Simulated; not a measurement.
# O6Ge2Cu2, PBE +U: a self-consistent calculation at fixed positions

Program: an electronic-structure code (development build), plane waves with its own PAW datasets. The cell is strained, with displaced atoms. It was generated, and needn't be a real material.

## Input

Lengths are in Å, energies in eV and positions fractional. Keys for the starting density, mixing and convergence are left out.

```yaml
crystal:
  lattice:
    - [4.719582, -0.019764, 0.020317]
    - [-0.034819, 8.268899, 0.034382]
    - [0.012458, 0.011967, 2.906229]
  atoms:
    - { symbol: O, position: [0.308845, 0.074284, 0.507333] }
    - { symbol: O, position: [0.732609, 0.913052, 0.560535] }
    - { symbol: O, position: [0.316368, 0.423211, 0.452911] }
    - { symbol: O, position: [0.732744, 0.570841, 0.500836] }
    - { symbol: Ge, position: [0.068679, 0.230737, 0.491899] }
    - { symbol: Ge, position: [0.922736, 0.769593, 0.472663] }
    - { symbol: O, position: [0.855525, 0.257527, 0.008779] }
    - { symbol: O, position: [0.130274, 0.757243, 0.970307] }
    - { symbol: Cu, position: [0.544208, 0.999239, 0.028586] }
    - { symbol: Cu, position: [0.457739, 0.508283, 0.039519] }
kpoints:
  mp_grid: { grid: [4, 2, 6], shift: [0.0, 0.0, 0.0] }
magnetization:
  spin_polarized: true
scf:
  occupations: { method: fermi_dirac }
hamiltonian:
  pseudopotentials: { kind: paw }
  xc: pbe
  hubbard:
    projectors: all-electron-ortho-atomic
    sites: [{ species: Cu, l: d, u_eff: 1.95 }]
basis:
  ecutwfc: 420
```

## Result

- Free energy: -25236.5854 eV per cell, -2523.6585 eV per atom (its zero depends on the PAW datasets)
- Energy extrapolated to zero smearing: -25236.5575 eV per cell
- Valence electrons: 102
- k-points at the start of the run: 28
- Spin: collinear
- Total spin moment of the cell: about 0.0 μB

Electrons near each atom are the smooth valence density's integral over a sphere (radii in Å: O 0.95, Ge 1.40, Cu 1.40). The spheres may overlap, only waves up to 11 Å⁻¹ are summed, and the values aren't ionic charges. The spin moments are the program's own, from other spheres that don't overlap.

| Atom | Electrons | Spin moment, μB |
|---|---|---|
| O 1 | 5.80 | 0.09 |
| O 2 | 6.10 | 0.08 |
| O 3 | 5.96 | -0.06 |
| O 4 | 5.65 | -0.12 |
| Ge 5 | 14.50 | 0.00 |
| Ge 6 | 15.79 | 0.00 |
| O 7 | 5.76 | 0.00 |
| O 8 | 5.83 | 0.00 |
| Cu 9 | 19.50 | 0.52 |
| Cu 10 | 20.14 | -0.42 |

Long-wave Fourier components of the smooth valence density, as the integral over the cell of the density times exp(-iG·r), in electrons:

| h k l | d, Å | Re | Im |
|---|---|---|---|
| 0 1 0 | 8.268 | 2.88 | 1.26 |
| 1 0 0 | 4.719 | -9.91 | 1.82 |
| 0 2 0 | 4.134 | 12.4 | 0.17 |
| 1 -1 0 | 4.114 | 13.4 | 7.40 |
| 1 1 0 | 4.084 | -8.26 | 8.48 |
| 1 -2 0 | 3.123 | -50.4 | -2.06 |
| 1 2 0 | 3.097 | -56.3 | 1.15 |
| 0 0 1 | 2.906 | 1.02 | -6.96 |
| 0 3 0 | 2.756 | -7.36 | 2.35 |
| 0 1 1 | 2.749 | -2.79 | 4.10 |
| 0 1 -1 | 2.735 | -0.59 | -2.57 |
| 1 0 1 | 2.484 | -32.5 | 3.98 |
| 1 0 -1 | 2.465 | -29.7 | -4.63 |
| 1 -3 0 | 2.389 | 6.86 | 6.30 |

This state isn't known to be the ground state.
